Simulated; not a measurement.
# Y2O2I2, PBEsol with spin-orbit coupling: a self-consistent calculation at fixed positions

Program: an electronic-structure code (development build), plane waves with its own PAW datasets. The cell is a known structure type with other elements put in, at an estimated volume. It was generated, and needn't be a real material.

## Input

Lengths are in Å, energies in eV and positions fractional. Keys for the starting density, mixing and convergence are left out.

```yaml
crystal:
  lattice:
    - [4.217424, 0.0, 0.0]
    - [0.0, 4.217424, 0.0]
    - [0.0, 0.0, 7.128452]
  atoms:
    - { symbol: "Y", position: [0.0, 0.5, 0.18] }
    - { symbol: "Y", position: [0.5, 0.0, 0.82] }
    - { symbol: O, position: [0.0, 0.0, 0.0] }
    - { symbol: O, position: [0.5, 0.5, 0.0] }
    - { symbol: I, position: [0.0, 0.5, 0.64] }
    - { symbol: I, position: [0.5, 0.0, 0.36] }
kpoints:
  mp_grid: { grid: [4, 4, 3], shift: [0.0, 0.0, 0.5] }
magnetization:
  noncollinear: true
  spin_orbit: true
scf:
  occupations: { method: fermi_dirac, width: 0.0271 }
hamiltonian:
  pseudopotentials: { kind: paw_fr }
  xc: pbesol
basis:
  ecutwfc: 420
```

## Result

- Free energy: -23593.0959 eV per cell, -3932.1827 eV per atom (its zero depends on the PAW datasets)
- Energy extrapolated to zero smearing: -23593.0959 eV per cell
- Valence electrons: 68
- k-points at the start of the run: 12
- Spin: spinor wavefunctions, with every site's spin moment under 0.01 μB

Electrons near each atom are the smooth valence density's integral over a sphere (radii in Å: Y 1.40, O 0.95, I 1.40). The spheres may overlap, only waves up to 11 Å⁻¹ are summed, and the values aren't ionic charges.

| Atom | Electrons |
|---|---|
| Y 1 | 8.72 |
| Y 2 | 8.72 |
| O 3 | 5.57 |
| O 4 | 5.57 |
| I 5 | 15.18 |
| I 6 | 15.18 |

Long-wave Fourier components of the smooth valence density, as its integral over the cell times exp(-iG·r), in electrons:

| h k l | d, Å | Re | Im |
|---|---|---|---|
| 0 0 1 | 7.128 | 0.08 | 0.00 |
| 0 1 1 | 3.630 | 0.00 | -6.66 |
| 0 1 -1 | 3.630 | 0.00 | 6.66 |
| 1 0 1 | 3.630 | 0.00 | 6.66 |
| 1 0 -1 | 3.630 | 0.00 | -6.66 |
| 0 0 2 | 3.564 | -2.12 | 0.00 |
| 1 1 0 | 2.982 | -21.4 | 0.00 |
| 1 -1 0 | 2.982 | -21.4 | 0.00 |
| 1 1 1 | 2.751 | 16.5 | 0.00 |
| 1 1 -1 | 2.751 | 16.5 | 0.00 |
| 1 -1 1 | 2.751 | 16.5 | 0.00 |
| 1 -1 -1 | 2.751 | 16.5 | 0.00 |
| 0 1 2 | 2.722 | 0.00 | 25.4 |
| 0 1 -2 | 2.722 | 0.00 | -25.4 |

This state isn't known to be the ground state.
